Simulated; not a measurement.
# Li3PrBi2, r2SCAN: a self-consistent calculation at fixed positions

Program: an electronic-structure code (development build), plane waves with its own PAW datasets. The cell is disordered. It was generated, and needn't be a real material.

## Input

Lengths are in Å, energies in eV and positions fractional. Keys for the starting density, mixing and convergence are left out.

```yaml
crystal:
  lattice:
    - [5.629222, 0.491304, -0.057779]
    - [0.310203, 4.914912, 0.723337]
    - [-0.497463, -0.283871, 5.608537]
  atoms:
    - { symbol: Li, position: [0.923406, 0.344477, 0.443398] }
    - { symbol: Li, position: [0.23873, 0.270625, 0.860505] }
    - { symbol: Li, position: [0.338373, 0.463749, 0.285647] }
    - { symbol: Pr, position: [0.70697, 0.552849, 0.903967] }
    - { symbol: Bi, position: [0.170909, 0.815162, 0.615805] }
    - { symbol: Bi, position: [0.606194, 0.930896, 0.346299] }
kpoints:
  mp_grid: { grid: [3, 4, 3], shift: [0.5, 0.0, 0.5] }
magnetization:
  spin_polarized: false
scf:
  occupations: { method: fermi_dirac }
  lower_state_search: standard
hamiltonian:
  pseudopotentials: { kind: paw }
  xc: r2scan
basis:
  ecutwfc: 500
```

## Result

- Free energy: -32385.8879 eV per cell, -5397.6480 eV per atom (its zero depends on the PAW datasets)
- Energy extrapolated to zero smearing: -32385.6697 eV per cell
- Valence electrons: 52
- k-points at the start of the run: 19
- Spin: not polarised

Electrons near each atom are the smooth valence density's integral over a sphere (radii in Å: Li 1.40, Pr 1.40, Bi 1.40). The spheres may overlap, only waves up to 11 Å⁻¹ are summed, and the values aren't ionic charges.

| Atom | Electrons |
|---|---|
| Li 1 | 2.65 |
| Li 2 | 2.65 |
| Li 3 | 2.67 |
| Pr 4 | 10.40 |
| Bi 5 | 12.96 |
| Bi 6 | 12.92 |

Long-wave Fourier components of the smooth valence density, as its integral over the cell times exp(-iG·r), in electrons:

| h k l | d, Å | Re | Im |
|---|---|---|---|
| 0 0 1 | 5.576 | -9.27 | 2.19 |
| 1 0 0 | 5.551 | -5.27 | 2.68 |
| 0 1 0 | 4.896 | 2.64 | 13.7 |
| 1 0 -1 | 4.187 | -9.71 | -1.96 |
| 1 1 0 | 3.997 | -1.92 | -4.39 |
| 0 1 1 | 3.889 | -16.3 | -13.5 |
| 1 0 1 | 3.722 | 4.86 | 15.6 |
| 0 1 -1 | 3.500 | -8.19 | -0.22 |
| 1 -1 0 | 3.416 | -4.28 | -1.67 |
| 1 1 1 | 3.252 | 2.61 | 4.95 |
| 1 1 -1 | 3.245 | -8.79 | -15.7 |
| 1 -1 -1 | 3.123 | -3.28 | -6.45 |
| 0 0 2 | 2.788 | -0.49 | 7.76 |
| 2 0 0 | 2.776 | -7.99 | -13.0 |

This state isn't known to be the ground state.
